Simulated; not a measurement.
# Ag2Nd2, PBE +U: a self-consistent calculation at fixed positions

Program: an electronic-structure code (development build), plane waves with its own PAW datasets. The cell matches entry 1509479 of the Crystallography Open Database, at 1.024 times its volume per atom.

## Input

Lengths are in Å, energies in eV and positions fractional. Keys for the starting density, mixing and convergence are left out.

```yaml
crystal:
  lattice:
    - [3.75966117, 3.75966117, 0.0]
    - [3.75966117, -3.75966117, 0.0]
    - [0.0, 0.0, 3.75966117]
  atoms:
    - { symbol: Ag, position: [0.0, 0.0, 0.0] }
    - { symbol: Ag, position: [0.5, 0.5, 0.0] }
    - { symbol: Nd, position: [0.0, 0.5, 0.5] }
    - { symbol: Nd, position: [0.5, 0.0, 0.5] }
kpoints:
  mp_grid: { grid: [4, 4, 5], shift: [0.0, 0.0, 0.0] }
magnetization:
  spin_polarized: true
scf:
  occupations: { method: fermi_dirac }
hamiltonian:
  pseudopotentials: { kind: paw }
  xc: pbe
  hubbard:
    projectors: all-electron-ortho-atomic
    sites: [{ species: Nd, l: f, u_eff: 4.96 }]
basis:
  ecutwfc: 420
```

## Result

- Free energy: -29842.8284 eV per cell, -7460.7071 eV per atom (its zero depends on the PAW datasets)
- Energy extrapolated to zero smearing: -29842.7603 eV per cell
- Valence electrons: 66
- k-points at the start of the run: 42 (the crystal's symmetry wasn't imposed)
- Spin: collinear
- Total spin moment of the cell: about 6.9 μB

Electrons near each atom are the smooth valence density's integral over a sphere (radii in Å: Ag 1.40, Nd 1.40). The spheres may overlap, only waves up to 11 Å⁻¹ are summed, and the values aren't ionic charges. The spin moments are the program's own, from other spheres that don't overlap.

| Atom | Electrons | Spin moment, μB |
|---|---|---|
| Ag 1 | 18.08 | 0.03 |
| Ag 2 | 18.08 | 0.03 |
| Nd 3 | 11.41 | 3.20 |
| Nd 4 | 11.41 | 3.20 |

Long-wave Fourier components of the smooth valence density, as its integral over the cell times exp(-iG·r), in electrons:

| h k l | d, Å | Re | Im |
|---|---|---|---|
| 0 0 1 | 3.760 | 12.6 | 0.00 |
| 1 1 0 | 3.760 | 12.6 | 0.00 |
| 1 -1 0 | 3.760 | 12.6 | 0.00 |
| 0 2 0 | 2.659 | 33.8 | 0.00 |
| 1 1 1 | 2.659 | 33.8 | 0.00 |
| 1 1 -1 | 2.659 | 33.8 | 0.00 |
| 1 -1 1 | 2.659 | 33.8 | 0.00 |
| 1 -1 -1 | 2.659 | 33.8 | 0.00 |
| 2 0 0 | 2.659 | 33.8 | 0.00 |
| 0 2 1 | 2.171 | 10.6 | 0.00 |
| 0 2 -1 | 2.171 | 10.6 | 0.00 |
| 2 0 1 | 2.171 | 10.6 | 0.00 |
| 2 0 -1 | 2.171 | 10.6 | 0.00 |
| 0 0 2 | 1.880 | 20.5 | 0.00 |

This state isn't known to be the ground state. An open f shell has many self-consistent states, and a run often ends in a higher one.
